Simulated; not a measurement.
# SnAs2Se6K2, PBE: a self-consistent calculation at fixed positions

Program: an electronic-structure code (development build), plane waves with its own PAW datasets. The cell is a known structure type with other elements put in, then strained and with its atoms displaced. It was generated, and needn't be a real material.

## Input

Lengths are in Å, energies in eV and positions fractional. Keys for the starting density, mixing and convergence are left out.

```yaml
crystal:
  lattice:
    - [3.591528, 6.135761, 0.038763]
    - [-3.566032, 6.121041, 0.010401]
    - [0.030419, 0.030443, 7.663848]
  atoms:
    - { symbol: Sn, position: [0.006608, 0.969623, 0.992052] }
    - { symbol: As, position: [0.327279, 0.345744, 0.040683] }
    - { symbol: As, position: [0.656163, 0.663217, 0.895175] }
    - { symbol: Se, position: [0.104413, 0.241297, 0.249982] }
    - { symbol: Se, position: [0.698049, 0.097501, 0.203399] }
    - { symbol: Se, position: [0.230597, 0.661349, 0.235523] }
    - { symbol: Se, position: [0.869364, 0.743974, 0.783896] }
    - { symbol: Se, position: [0.308839, 0.894724, 0.811463] }
    - { symbol: Se, position: [0.790177, 0.29666, 0.80309] }
    - { symbol: K, position: [0.33551, 0.348613, 0.617924] }
    - { symbol: K, position: [0.604206, 0.70975, 0.390387] }
kpoints:
  mp_grid: { grid: [3, 3, 3], shift: [0.0, 0.5, 0.5] }
magnetization:
  spin_polarized: false
scf:
  occupations: { method: fermi_dirac }
  lower_state_search: "off"
hamiltonian:
  pseudopotentials: { kind: paw }
  xc: pbe
basis:
  ecutwfc: 420
```

## Result

- Free energy: -51629.2253 eV per cell, -4693.5659 eV per atom (its zero depends on the PAW datasets)
- Energy extrapolated to zero smearing: -51629.1964 eV per cell
- Valence electrons: 158
- k-points at the start of the run: 14
- Spin: not polarised

Electrons near each atom are the smooth valence density's integral over a sphere (radii in Å: Sn 1.40, As 1.40, Se 1.40, K 1.40). The spheres may overlap, only waves up to 11 Å⁻¹ are summed, and the values aren't ionic charges.

| Atom | Electrons |
|---|---|
| Sn 1 | 12.41 |
| As 2 | 13.77 |
| As 3 | 14.57 |
| Se 4 | 14.85 |
| Se 5 | 14.97 |
| Se 6 | 14.99 |
| Se 7 | 15.38 |
| Se 8 | 15.24 |
| Se 9 | 15.10 |
| K 10 | 7.81 |
| K 11 | 7.82 |

Long-wave Fourier components of the smooth valence density, as its integral over the cell times exp(-iG·r), in electrons:

| h k l | d, Å | Re | Im |
|---|---|---|---|
| 0 0 1 | 7.663 | 44.4 | 4.16 |
| 1 0 0 | 6.192 | 5.36 | -1.38 |
| 0 1 0 | 6.170 | 2.62 | 2.76 |
| 1 1 0 | 6.128 | 6.65 | 0.47 |
| 1 0 1 | 4.842 | -15.9 | 0.78 |
| 0 1 -1 | 4.812 | 27.5 | 1.88 |
| 1 1 1 | 4.805 | 31.3 | -0.56 |
| 0 1 1 | 4.799 | -11.3 | -1.60 |
| 1 0 -1 | 4.791 | 28.7 | 4.04 |
| 1 1 -1 | 4.768 | -10.9 | 5.96 |
| 0 0 2 | 3.832 | -41.1 | 18.6 |
| 1 -1 0 | 3.579 | 14.5 | 9.76 |
| 2 1 0 | 3.554 | 11.3 | 0.30 |
| 1 2 0 | 3.542 | 22.8 | -5.84 |

This state isn't known to be the ground state.
